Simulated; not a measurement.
# As12Bi3, a composed functional: a self-consistent calculation at fixed positions

Program: an electronic-structure code (development build), plane waves with its own PAW datasets. The cell is a known structure type with other elements put in, at an estimated volume. It was generated, and needn't be a real material.

## Input

Lengths are in Å, energies in eV and positions fractional. Keys for the starting density, mixing and convergence are left out.

```yaml
crystal:
  lattice:
    - [8.522183, 0.0, 0.0]
    - [-2.912719, 7.556339, 0.0]
    - [-0.032631, -1.053899, 5.236705]
  atoms:
    - { symbol: As, position: [0.1249, 0.2961, 0.7952] }
    - { symbol: As, position: [0.8751, 0.7039, 0.2048] }
    - { symbol: As, position: [0.7685, 0.8321, 0.6086] }
    - { symbol: As, position: [0.2315, 0.1679, 0.3914] }
    - { symbol: Bi, position: [0.3286, 0.62065, 0.05828] }
    - { symbol: Bi, position: [0.6714, 0.37935, 0.94172] }
    - { symbol: As, position: [0.5489, 0.5729, 0.7271] }
    - { symbol: As, position: [0.4511, 0.4271, 0.2729] }
    - { symbol: Bi, position: [0.0, 0.0, 0.0] }
    - { symbol: As, position: [0.563, 0.9144, 0.3405] }
    - { symbol: As, position: [0.437, 0.0856, 0.6595] }
    - { symbol: As, position: [0.099, 0.6317, 0.4021] }
    - { symbol: As, position: [0.901, 0.3683, 0.5979] }
    - { symbol: As, position: [0.2148, 0.8378, 0.822] }
    - { symbol: As, position: [0.7852, 0.1622, 0.178] }
kpoints:
  mp_grid: { grid: [3, 3, 4], shift: [0.5, 0.0, 0.5] }
magnetization:
  spin_polarized: false
scf:
  occupations: { method: fermi_dirac, width: 0.0122 }
  lower_state_search: "off"
hamiltonian:
  pseudopotentials: { kind: paw }
  xc: { exchange: r2scan, correlation: pbesol }
basis:
  ecutwfc: 500
```

## Result

- Free energy: -95711.8231 eV per cell, -6380.7882 eV per atom (its zero depends on the PAW datasets)
- Energy extrapolated to zero smearing: -95711.8202 eV per cell
- Valence electrons: 225
- k-points at the start of the run: 18
- Spin: not polarised

Electrons near each atom are the smooth valence density's integral over a sphere (radii in Å: As 1.40, Bi 1.40). The spheres may overlap, only waves up to 11 Å⁻¹ are summed, and the values aren't ionic charges.

| Atom | Electrons |
|---|---|
| As 1 | 14.22 |
| As 2 | 14.22 |
| As 3 | 14.14 |
| As 4 | 14.14 |
| Bi 5 | 13.04 |
| Bi 6 | 13.04 |
| As 7 | 14.31 |
| As 8 | 14.31 |
| Bi 9 | 13.04 |
| As 10 | 14.13 |
| As 11 | 14.13 |
| As 12 | 14.14 |
| As 13 | 14.14 |
| As 14 | 14.17 |
| As 15 | 14.17 |

Long-wave Fourier components of the smooth valence density, as its integral over the cell times exp(-iG·r), in electrons:

| h k l | d, Å | Re | Im |
|---|---|---|---|
| 1 0 0 | 7.928 | 0.13 | 0.00 |
| 0 1 0 | 7.408 | -5.50 | 0.00 |
| 1 -1 0 | 6.798 | 8.77 | 0.00 |
| 0 0 1 | 5.237 | -6.34 | 0.00 |
| 0 1 -1 | 4.740 | -10.4 | 0.00 |
| 1 1 0 | 4.631 | 4.15 | 0.00 |
| 1 0 -1 | 4.535 | -2.85 | 0.00 |
| 1 -1 1 | 4.399 | 13.6 | 0.00 |
| 1 0 1 | 4.221 | 13.6 | 0.00 |
| 2 -1 0 | 4.193 | -12.8 | 0.00 |
| 2 0 0 | 3.964 | -1.83 | 0.00 |
| 1 -2 0 | 3.959 | -9.49 | 0.00 |
| 1 -1 -1 | 3.937 | 1.36 | 0.00 |
| 0 1 1 | 3.926 | 1.59 | 0.00 |

This state isn't known to be the ground state.
